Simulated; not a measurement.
# O6V2Cd2, r2SCAN: a self-consistent calculation at fixed positions

Program: an electronic-structure code (development build), plane waves with its own PAW datasets. The cell is a known structure type with other elements put in, at an estimated volume. It was generated, and needn't be a real material.

## Input

Lengths are in Å, energies in eV and positions fractional. Keys for the starting density, mixing and convergence are left out.

```yaml
crystal:
  lattice:
    - [3.68143532, 0.0, 0.0]
    - [0.0, 3.68143532, 0.0]
    - [0.0, 0.0, 7.36287064]
  atoms:
    - { symbol: O, position: [0.5, 0.0, 0.0] }
    - { symbol: O, position: [0.5, 0.0, 0.5] }
    - { symbol: O, position: [0.0, 0.5, 0.0] }
    - { symbol: O, position: [0.0, 0.5, 0.5] }
    - { symbol: O, position: [0.0, 0.0, 0.25] }
    - { symbol: O, position: [0.0, 0.0, 0.75] }
    - { symbol: V, position: [0.0, 0.0, 0.0], spin: 2.0 }
    - { symbol: V, position: [0.0, 0.0, 0.5], spin: 2.0 }
    - { symbol: Cd, position: [0.5, 0.5, 0.25] }
    - { symbol: Cd, position: [0.5, 0.5, 0.75] }
kpoints:
  mp_grid: { grid: [5, 5, 3], shift: [0.5, 0.5, 0.0] }
magnetization:
  spin_polarized: true
scf:
  occupations: { method: gaussian, width: 0.0358 }
hamiltonian:
  pseudopotentials: { kind: paw }
  xc: r2scan
basis:
  ecutwfc: 500
```

## Result

- Free energy: -25785.5840 eV per cell, -2578.5584 eV per atom (its zero depends on the PAW datasets)
- Energy extrapolated to zero smearing: -25785.5830 eV per cell
- Valence electrons: 102
- k-points at the start of the run: 12
- Spin: collinear
- Total spin moment of the cell: about 0.3 μB

Electrons near each atom are the smooth valence density's integral over a sphere (radii in Å: O 0.95, V 1.40, Cd 1.40). The spheres may overlap, only waves up to 11 Å⁻¹ are summed, and the values aren't ionic charges. The spin moments are the program's own, from other spheres that don't overlap.

| Atom | Electrons | Spin moment, μB |
|---|---|---|
| O 1 | 5.83 | -0.01 |
| O 2 | 5.83 | -0.01 |
| O 3 | 5.83 | -0.01 |
| O 4 | 5.83 | -0.01 |
| O 5 | 5.83 | 0.01 |
| O 6 | 5.83 | 0.01 |
| V 7 | 14.43 | 0.14 |
| V 8 | 14.43 | 0.14 |
| Cd 9 | 18.44 | 0.00 |
| Cd 10 | 18.44 | 0.00 |

Long-wave Fourier components of the smooth valence density, as the integral over the cell of the density times exp(-iG·r), in electrons:

| h k l | d, Å | Re | Im |
|---|---|---|---|
| 0 0 2 | 3.681 | -1.47 | 0.00 |
| 0 1 0 | 3.681 | -1.47 | 0.00 |
| 1 0 0 | 3.681 | -1.47 | 0.00 |
| 0 1 2 | 2.603 | 30.8 | 0.00 |
| 0 1 -2 | 2.603 | 30.8 | 0.00 |
| 1 0 2 | 2.603 | 30.8 | 0.00 |
| 1 0 -2 | 2.603 | 30.8 | 0.00 |
| 1 1 0 | 2.603 | 30.8 | 0.00 |
| 1 -1 0 | 2.603 | 30.8 | 0.00 |
| 1 1 2 | 2.126 | -27.8 | 0.00 |
| 1 1 -2 | 2.126 | -27.8 | 0.00 |
| 1 -1 2 | 2.126 | -27.8 | 0.00 |
| 1 -1 -2 | 2.126 | -27.8 | 0.00 |
| 0 0 4 | 1.841 | 43.2 | 0.00 |

This state isn't known to be the ground state.
